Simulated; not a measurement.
# Os16, a composed functional: a self-consistent calculation at fixed positions

Program: an electronic-structure code (development build), plane waves with its own PAW datasets. The cell is a slab in vacuum. It was generated, and needn't be a real material.

## Input

Lengths are in Å, energies in eV and positions fractional. Keys for the starting density, mixing and convergence are left out.

```yaml
crystal:
  lattice:
    - [4.18646, 0.0, 0.0]
    - [-0.021596, 2.633668, 0.0]
    - [0.0, 0.0, 34.85446092]
  atoms:
    - { symbol: Os, position: [0.235507, 0.339333, 0.24387122] }
    - { symbol: Os, position: [0.176558, 0.726466, 0.30933615] }
    - { symbol: Os, position: [0.206586, 0.19121, 0.38467644] }
    - { symbol: Os, position: [0.166539, 0.709587, 0.44811905] }
    - { symbol: Os, position: [0.194121, 0.227845, 0.50421331] }
    - { symbol: Os, position: [0.202767, 0.765489, 0.57839926] }
    - { symbol: Os, position: [0.176798, 0.256767, 0.6496269] }
    - { symbol: Os, position: [0.187705, 0.639906, 0.71029823] }
    - { symbol: Os, position: [0.742775, 0.202533, 0.29670651] }
    - { symbol: Os, position: [0.75792, 0.684742, 0.36394052] }
    - { symbol: Os, position: [0.701086, 0.243734, 0.42616885] }
    - { symbol: Os, position: [0.767042, 0.737216, 0.48832291] }
    - { symbol: Os, position: [0.735643, 0.206948, 0.55692869] }
    - { symbol: Os, position: [0.697272, 0.787168, 0.62395421] }
    - { symbol: Os, position: [0.674807, 0.248615, 0.6915551] }
    - { symbol: Os, position: [0.623734, 0.660456, 0.75612878] }
kpoints:
  mp_grid: { grid: [4, 7, 1], shift: [0.0, 0.5, 0.0] }
magnetization:
  spin_polarized: false
scf:
  occupations: { method: fermi_dirac }
  lower_state_search: "off"
hamiltonian:
  pseudopotentials: { kind: paw }
  xc: { exchange: slater, correlation: lda }
efield:
  axis: 3
  dipole_correction: true
  amplitude: -0.117
basis:
  ecutwfc: 420
```

## Result

- Free energy: -177877.5942 eV per cell, -11117.3496 eV per atom (its zero depends on the PAW datasets)
- Energy extrapolated to zero smearing: -177877.4000 eV per cell
- Valence electrons: 256
- k-points at the start of the run: 15
- Spin: not polarised

Electrons near each atom are the smooth valence density's integral over a sphere (radii in Å: Os 1.40). The spheres may overlap, only waves up to 11 Å⁻¹ are summed, and the values aren't ionic charges.

| Atom | Electrons |
|---|---|
| Os 1 | 14.73 |
| Os 2 | 15.74 |
| Os 3 | 15.74 |
| Os 4 | 16.42 |
| Os 5 | 16.12 |
| Os 6 | 15.44 |
| Os 7 | 15.70 |
| Os 8 | 15.73 |
| Os 9 | 15.59 |
| Os 10 | 15.72 |
| Os 11 | 15.94 |
| Os 12 | 16.32 |
| Os 13 | 15.51 |
| Os 14 | 15.49 |
| Os 15 | 15.78 |
| Os 16 | 14.94 |

Long-wave Fourier components of the smooth valence density, as its integral over the cell times exp(-iG·r), in electrons:

| h k l | d, Å | Re | Im |
|---|---|---|---|
| 0 0 1 | 34.855 | -152 | 1.85 |
| 0 0 2 | 17.427 | -12.6 | 1.97 |
| 0 0 3 | 11.618 | 42.6 | -7.99 |
| 0 0 4 | 8.714 | 15.2 | 9.37 |
| 0 0 5 | 6.971 | -23.1 | -6.07 |
| 0 0 6 | 5.809 | -10.4 | 3.19 |
| 0 0 7 | 4.979 | 12.9 | -2.43 |
| 0 0 8 | 4.357 | 4.13 | 1.96 |
| 1 0 0 | 4.186 | 11.9 | 0.57 |
| 1 0 1 | 4.156 | -25.5 | -18.2 |
| 1 0 -1 | 4.156 | -2.75 | 10.7 |
| 1 0 2 | 4.071 | 6.34 | 10.3 |
| 1 0 -2 | 4.071 | 16.4 | 0.14 |
| 1 0 3 | 3.938 | 12.6 | 9.01 |

This state isn't known to be the ground state.
